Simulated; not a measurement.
# Ti2O4H2, LDA +U: a self-consistent calculation at fixed positions

Program: an electronic-structure code (development build), plane waves with its own PAW datasets. The cell is a known structure type with other elements put in, at an estimated volume. It was generated, and needn't be a real material.

## Input

Lengths are in Å, energies in eV and positions fractional. Keys for the starting density, mixing and convergence are left out.

```yaml
crystal:
  lattice:
    - [-4.02762293, 0.0, 0.0]
    - [0.0, 0.0, 3.18463161]
    - [0.0, 6.50976195, 1.59231581]
  atoms:
    - { symbol: Ti, position: [0.75, 0.322, 0.356] }
    - { symbol: Ti, position: [0.25, 0.678, 0.644] }
    - { symbol: O, position: [0.75, 0.718, 0.564] }
    - { symbol: O, position: [0.25, 0.282, 0.436] }
    - { symbol: O, position: [0.75, 0.925, 0.15] }
    - { symbol: O, position: [0.25, 0.075, 0.85] }
    - { symbol: H, position: [0.0, 0.0, 0.0] }
    - { symbol: H, position: [0.5, 0.0, 0.0] }
kpoints:
  mp_grid: { grid: [5, 6, 3], shift: [0.0, 0.0, 0.0] }
magnetization:
  spin_polarized: true
scf:
  occupations: { method: cold, width: 0.1808 }
hamiltonian:
  pseudopotentials: { kind: paw }
  xc: lda
  hubbard:
    projectors: all-electron-ortho-atomic
    sites:
      - { species: Ti, l: d, u_eff: 1.54 }
      - { species: O, l: p, u_eff: 0.0 }
    v: [{ species: [Ti, O], l: [d, p], v: 1.42, r_cut: 2.496 }]
basis:
  ecutwfc: 420
```

## Result

- Free energy: -7159.0219 eV per cell, -894.8777 eV per atom (its zero depends on the PAW datasets)
- Energy extrapolated to zero smearing: -7159.0219 eV per cell
- Valence electrons: 50
- k-points at the start of the run: 46 (the crystal's symmetry wasn't imposed)
- Spin: collinear
- Total spin moment of the cell: about -2.0 μB

Electrons near each atom are the smooth valence density's integral over a sphere (radii in Å: Ti 1.40, O 0.95, H 0.66). The spheres may overlap, only waves up to 11 Å⁻¹ are summed, and the values aren't ionic charges. The spin moments are the program's own, from other spheres that don't overlap.

| Atom | Electrons | Spin moment, μB |
|---|---|---|
| Ti 1 | 11.33 | -0.71 |
| Ti 2 | 11.33 | -0.71 |
| O 3 | 5.69 | 0.00 |
| O 4 | 5.69 | 0.00 |
| O 5 | 5.66 | 0.00 |
| O 6 | 5.66 | 0.00 |
| H 7 | 0.54 | -0.01 |
| H 8 | 0.54 | -0.01 |

Long-wave Fourier components of the smooth valence density, as its integral over the cell times exp(-iG·r), in electrons:

| h k l | d, Å | Re | Im |
|---|---|---|---|
| 0 0 1 | 6.510 | -15.1 | 0.00 |
| 1 0 1 | 3.425 | 16.5 | 0.04 |
| 1 0 -1 | 3.425 | -16.5 | -0.04 |
| 0 0 2 | 3.255 | 1.10 | 0.00 |
| 0 1 1 | 3.093 | 0.81 | 0.00 |
| 0 1 0 | 3.093 | 0.83 | 0.00 |
| 0 1 2 | 2.567 | 18.9 | 0.00 |
| 0 1 -1 | 2.567 | 19.1 | 0.00 |
| 1 0 2 | 2.532 | 0.91 | 0.03 |
| 1 0 -2 | 2.532 | -0.91 | -0.03 |
| 1 1 1 | 2.453 | -0.03 | -0.04 |
| 1 -1 -1 | 2.453 | 0.03 | 0.04 |
| 1 1 0 | 2.453 | 0.06 | -0.05 |
| 1 -1 0 | 2.453 | -0.06 | 0.05 |

This state isn't known to be the ground state.
